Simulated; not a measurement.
# F6CdSn, r2SCAN: a self-consistent calculation at fixed positions

Program: an electronic-structure code (development build), plane waves with its own PAW datasets. The cell is strained, with displaced atoms. It was generated, and needn't be a real material.

## Input

Lengths are in Å, energies in eV and positions fractional. Keys for the starting density, mixing and convergence are left out.

```yaml
crystal:
  lattice:
    - [5.539559, 0.011348, 0.032863]
    - [-2.759951, 4.787669, -0.026435]
    - [0.022965, -3.205934, 4.982179]
  atoms:
    - { symbol: F, position: [0.437689, 0.24632, 0.257095] }
    - { symbol: F, position: [0.032387, 0.452676, 0.269835] }
    - { symbol: F, position: [0.816707, 0.84062, 0.256733] }
    - { symbol: F, position: [0.579916, 0.773133, 0.753247] }
    - { symbol: F, position: [0.972182, 0.549166, 0.752975] }
    - { symbol: F, position: [0.195266, 0.193461, 0.750664] }
    - { symbol: Cd, position: [0.501528, 0.020077, 0.505027] }
    - { symbol: Sn, position: [0.017717, 0.013893, 0.012761] }
kpoints:
  mp_grid: { grid: [4, 5, 4], shift: [0.0, 0.5, 0.0] }
magnetization:
  spin_polarized: false
scf:
  occupations: { method: fermi_dirac }
  lower_state_search: "off"
hamiltonian:
  pseudopotentials: { kind: paw }
  xc: r2scan
basis:
  ecutwfc: 500
```

## Result

- Free energy: -19166.3097 eV per cell, -2395.7887 eV per atom (its zero depends on the PAW datasets)
- Energy extrapolated to zero smearing: -19166.3097 eV per cell
- Valence electrons: 76
- k-points at the start of the run: 42
- Spin: not polarised

Electrons near each atom are the smooth valence density's integral over a sphere (radii in Å: F 0.96, Cd 1.40, Sn 1.40). The spheres may overlap, only waves up to 11 Å⁻¹ are summed, and the values aren't ionic charges.

| Atom | Electrons |
|---|---|
| F 1 | 6.66 |
| F 2 | 6.66 |
| F 3 | 6.66 |
| F 4 | 6.64 |
| F 5 | 6.65 |
| F 6 | 6.64 |
| Cd 7 | 18.18 |
| Sn 8 | 11.95 |

Long-wave Fourier components of the smooth valence density, as the integral over the cell of the density times exp(-iG·r), in electrons:

| h k l | d, Å | Re | Im |
|---|---|---|---|
| 0 0 1 | 4.975 | -7.13 | -0.24 |
| 1 0 0 | 4.585 | -0.22 | -0.68 |
| 0 1 -1 | 4.569 | -0.22 | 2.35 |
| 1 -1 0 | 4.543 | 0.15 | -1.09 |
| 1 -1 1 | 4.053 | 20.6 | 0.16 |
| 0 1 0 | 4.025 | 19.6 | -3.35 |
| 1 0 -1 | 4.025 | 20.7 | 0.22 |
| 1 0 1 | 2.959 | 23.8 | -2.03 |
| 0 1 -2 | 2.950 | 25.3 | 1.38 |
| 1 -1 -1 | 2.926 | 25.2 | 2.38 |
| 1 1 -1 | 2.773 | 5.24 | -0.45 |
| 2 -1 0 | 2.770 | 7.47 | 1.01 |
| 1 -2 1 | 2.763 | 5.85 | 1.85 |
| 1 -1 2 | 2.547 | -10.3 | -3.18 |

This state isn't known to be the ground state.
